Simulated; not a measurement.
# V2Co2O8, PBE +U: a self-consistent calculation at fixed positions

Program: an electronic-structure code (development build), plane waves with its own PAW datasets. The cell is a known structure type with other elements put in, at an estimated volume. It was generated, and needn't be a real material.

## Input

Lengths are in Å, energies in eV and positions fractional. Keys for the starting density, mixing and convergence are left out.

```yaml
crystal:
  lattice:
    - [4.55971171, 0.0, 0.0]
    - [0.0, 5.56406525, 0.0]
    - [-0.04373994, 0.0, 4.81011497]
  atoms:
    - { symbol: V, position: [0.0, 0.185, 0.25], spin: 2.0 }
    - { symbol: V, position: [0.0, 0.815, 0.75], spin: -2.0 }
    - { symbol: Co, position: [0.5, 0.67338, 0.25], spin: 3.0 }
    - { symbol: Co, position: [0.5, 0.32662, 0.75], spin: -3.0 }
    - { symbol: O, position: [0.2179, 0.8928, 0.0646] }
    - { symbol: O, position: [0.7821, 0.8928, 0.4354] }
    - { symbol: O, position: [0.7821, 0.1072, 0.9354] }
    - { symbol: O, position: [0.2179, 0.1072, 0.5646] }
    - { symbol: O, position: [0.2551, 0.3772, 0.1021] }
    - { symbol: O, position: [0.7449, 0.3772, 0.3979] }
    - { symbol: O, position: [0.7449, 0.6228, 0.8979] }
    - { symbol: O, position: [0.2551, 0.6228, 0.6021] }
kpoints:
  mp_grid: { grid: [4, 3, 4], shift: [0.5, 0.5, 0.0] }
magnetization:
  spin_polarized: true
scf:
  occupations: { method: fermi_dirac, width: 0.0177 }
hamiltonian:
  pseudopotentials: { kind: paw }
  xc: pbe
  hubbard:
    projectors: all-electron-ortho-atomic
    sites:
      - { species: Co, l: d, u_eff: 2.06 }
      - { species: V, l: d, u_eff: 3.88 }
basis:
  ecutwfc: 420
```

## Result

- Free energy: -20605.6069 eV per cell, -1717.1339 eV per atom (its zero depends on the PAW datasets)
- Energy extrapolated to zero smearing: -20605.6069 eV per cell
- Valence electrons: 108
- k-points at the start of the run: 16
- Spin: collinear
- Total spin moment of the cell: about 0.0 μB

Electrons near each atom are the smooth valence density's integral over a sphere (radii in Å: V 1.40, Co 1.39, O 0.95). The spheres may overlap, only waves up to 11 Å⁻¹ are summed, and the values aren't ionic charges. The spin moments are the program's own, from other spheres that don't overlap.

| Atom | Electrons | Spin moment, μB |
|---|---|---|
| V 1 | 14.00 | -0.01 |
| V 2 | 14.00 | 0.01 |
| Co 3 | 16.55 | 2.81 |
| Co 4 | 16.55 | -2.81 |
| O 5 | 5.69 | 0.16 |
| O 6 | 5.69 | 0.16 |
| O 7 | 5.69 | -0.16 |
| O 8 | 5.69 | -0.16 |
| O 9 | 5.72 | -0.01 |
| O 10 | 5.72 | -0.01 |
| O 11 | 5.72 | 0.01 |
| O 12 | 5.72 | 0.01 |

Long-wave Fourier components of the smooth valence density, as its integral over the cell times exp(-iG·r), in electrons:

| h k l | d, Å | Re | Im |
|---|---|---|---|
| 0 1 0 | 5.564 | -3.82 | 0.00 |
| 1 0 0 | 4.559 | -4.87 | 0.00 |
| 0 1 1 | 3.639 | 3.56 | 0.00 |
| 0 1 -1 | 3.639 | -3.56 | 0.00 |
| 1 1 0 | 3.527 | 22.7 | 0.00 |
| 1 -1 0 | 3.527 | 22.7 | 0.00 |
| 1 1 -1 | 2.854 | 34.5 | 0.00 |
| 1 -1 -1 | 2.854 | -34.5 | 0.00 |
| 1 1 1 | 2.835 | -34.3 | 0.00 |
| 1 -1 1 | 2.835 | 34.3 | 0.00 |
| 0 2 0 | 2.782 | -19.9 | 0.00 |
| 0 2 1 | 2.408 | -13.1 | 0.00 |
| 0 2 -1 | 2.408 | 13.1 | 0.00 |
| 0 0 2 | 2.405 | -20.8 | 0.00 |

This state isn't known to be the ground state.
